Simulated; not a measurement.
# Al4Th2, PBE with spin-orbit coupling: a self-consistent calculation at fixed positions

Program: an electronic-structure code (development build), plane waves with its own PAW datasets. The cell is strained, with displaced atoms. It was generated, and needn't be a real material.

## Input

Lengths are in Å, energies in eV and positions fractional. Keys for the starting density, mixing and convergence are left out.

```yaml
crystal:
  lattice:
    - [4.393531, -0.03236, -0.074142]
    - [-2.22479, 3.891752, -0.036875]
    - [-0.140646, -0.161976, 8.045947]
  atoms:
    - { symbol: Al, position: [0.360029, 0.664915, 0.237062] }
    - { symbol: Al, position: [0.375714, 0.717409, 0.755167] }
    - { symbol: Al, position: [0.653092, 0.324588, 0.250876] }
    - { symbol: Al, position: [0.630943, 0.313546, 0.759114] }
    - { symbol: Th, position: [0.972997, 0.015403, 0.988773] }
    - { symbol: Th, position: [0.022833, 0.007666, 0.495437] }
kpoints:
  mp_grid: { grid: [5, 5, 3], shift: [0.0, 0.0, 0.0] }
magnetization:
  noncollinear: true
  spin_orbit: true
scf:
  occupations: { method: fermi_dirac }
hamiltonian:
  pseudopotentials: { kind: paw_fr }
  xc: pbe
basis:
  ecutwfc: 420
```

## Result

- Free energy: -28765.7981 eV per cell, -4794.2997 eV per atom (its zero depends on the PAW datasets)
- Energy extrapolated to zero smearing: -28765.7640 eV per cell
- Valence electrons: 36
- k-points at the start of the run: 38
- Spin: spinor wavefunctions, with every site's spin moment under 0.01 μB

Electrons near each atom are the smooth valence density's integral over a sphere (radii in Å: Al 1.40, Th 1.40). The spheres may overlap, only waves up to 11 Å⁻¹ are summed, and the values aren't ionic charges.

| Atom | Electrons |
|---|---|
| Al 1 | 2.26 |
| Al 2 | 2.34 |
| Al 3 | 2.26 |
| Al 4 | 2.33 |
| Th 5 | 8.55 |
| Th 6 | 8.48 |

Long-wave Fourier components of the smooth valence density, as the integral over the cell of the density times exp(-iG·r), in electrons:

| h k l | d, Å | Re | Im |
|---|---|---|---|
| 0 0 1 | 8.038 | 0.39 | 0.43 |
| 0 0 2 | 4.019 | 7.25 | 1.29 |
| 0 1 0 | 3.873 | 9.81 | -0.82 |
| 1 -1 0 | 3.846 | 9.24 | 0.97 |
| 1 0 0 | 3.795 | 8.16 | 0.26 |
| 0 1 -1 | 3.544 | 0.00 | -0.81 |
| 1 0 -1 | 3.499 | -0.05 | 1.52 |
| 1 -1 -1 | 3.484 | -0.22 | 1.82 |
| 1 -1 1 | 3.455 | -0.18 | 1.87 |
| 0 1 1 | 3.436 | -0.12 | 0.39 |
| 1 0 1 | 3.368 | -0.16 | 1.46 |
| 0 1 -2 | 2.846 | 7.02 | -1.14 |
| 1 0 -2 | 2.830 | 7.62 | -0.57 |
| 1 -1 -2 | 2.794 | 6.82 | -0.06 |

This state isn't known to be the ground state.
